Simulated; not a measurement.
# CoS4Mo2, r2SCAN +U: a self-consistent calculation at fixed positions

Program: an electronic-structure code (development build), plane waves with its own PAW datasets. The cell matches entry 2106827 of the Crystallography Open Database, at 1.037 times its volume per atom.

## Input

Lengths are in Å, energies in eV and positions fractional. Keys for the starting density, mixing and convergence are left out.

```yaml
crystal:
  lattice:
    - [6.62484031, 1.65836084, 0.0]
    - [6.62484031, -1.65836084, 0.0]
    - [2.88537579, 0.0, -5.22469187]
  atoms:
    - { symbol: Co, position: [0.0, 0.0, 0.0] }
    - { symbol: S, position: [0.3622, 0.3622, 0.2984] }
    - { symbol: S, position: [0.6378, 0.6378, 0.7016] }
    - { symbol: S, position: [0.1045, 0.1045, 0.2321] }
    - { symbol: S, position: [0.8955, 0.8955, 0.7679] }
    - { symbol: Mo, position: [0.2569, 0.2569, 0.7957] }
    - { symbol: Mo, position: [0.7431, 0.7431, 0.2043] }
kpoints:
  mp_grid: { grid: [6, 6, 4], shift: [0.5, 0.5, 0.5] }
magnetization:
  spin_polarized: true
scf:
  occupations: { method: fermi_dirac }
hamiltonian:
  pseudopotentials: { kind: paw }
  xc: r2scan
  hubbard:
    projectors: all-electron-ortho-atomic
    sites: [{ species: Co, l: d, u_eff: 3.66 }]
total_charge: 1
basis:
  ecutwfc: 500
```

## Result

- Free energy: -18706.3604 eV per cell, -2672.3372 eV per atom (its zero depends on the PAW datasets)
- Energy extrapolated to zero smearing: -18706.3366 eV per cell
- Valence electrons: 68
- k-points at the start of the run: 42
- Spin: collinear
- Total spin moment of the cell: about 2.8 μB

Electrons near each atom are the smooth valence density's integral over a sphere (radii in Å: Co 1.39, S 1.32, Mo 1.40). The spheres may overlap, only waves up to 11 Å⁻¹ are summed, and the values aren't ionic charges. The spin moments are the program's own, from other spheres that don't overlap.

| Atom | Electrons | Spin moment, μB |
|---|---|---|
| Co 1 | 16.27 | 2.54 |
| S 2 | 5.43 | 0.04 |
| S 3 | 5.43 | 0.04 |
| S 4 | 5.49 | 0.02 |
| S 5 | 5.49 | 0.02 |
| Mo 6 | 12.62 | 0.01 |
| Mo 7 | 12.62 | 0.01 |

Eigenvalues of the Hubbard occupation matrices (spin up; spin down):

- Co 1 3d: 0.98 0.99 0.99 0.99 1.00; 0.11 0.16 0.16 0.98 0.98

Long-wave Fourier components of the smooth valence density, as its integral over the cell times exp(-iG·r), in electrons:

| h k l | d, Å | Re | Im |
|---|---|---|---|
| 1 1 0 | 5.799 | -6.87 | 0.00 |
| 1 1 1 | 5.387 | 7.35 | 0.00 |
| 0 0 1 | 5.225 | 19.7 | 0.00 |
| 2 2 1 | 3.301 | 16.9 | 0.00 |
| 1 1 -1 | 3.190 | 9.97 | 0.00 |
| 0 1 0 | 3.189 | 12.8 | 0.00 |
| 1 0 0 | 3.189 | 12.8 | 0.00 |
| 1 1 2 | 2.982 | 19.6 | 0.00 |
| 2 2 0 | 2.900 | 17.8 | 0.00 |
| 0 1 1 | 2.899 | 21.0 | 0.00 |
| 1 0 1 | 2.899 | 21.0 | 0.00 |
| 2 2 2 | 2.694 | 9.11 | 0.00 |
| 0 0 2 | 2.612 | -6.27 | 0.00 |
| 1 2 1 | 2.612 | -7.07 | 0.00 |

This state isn't known to be the ground state.
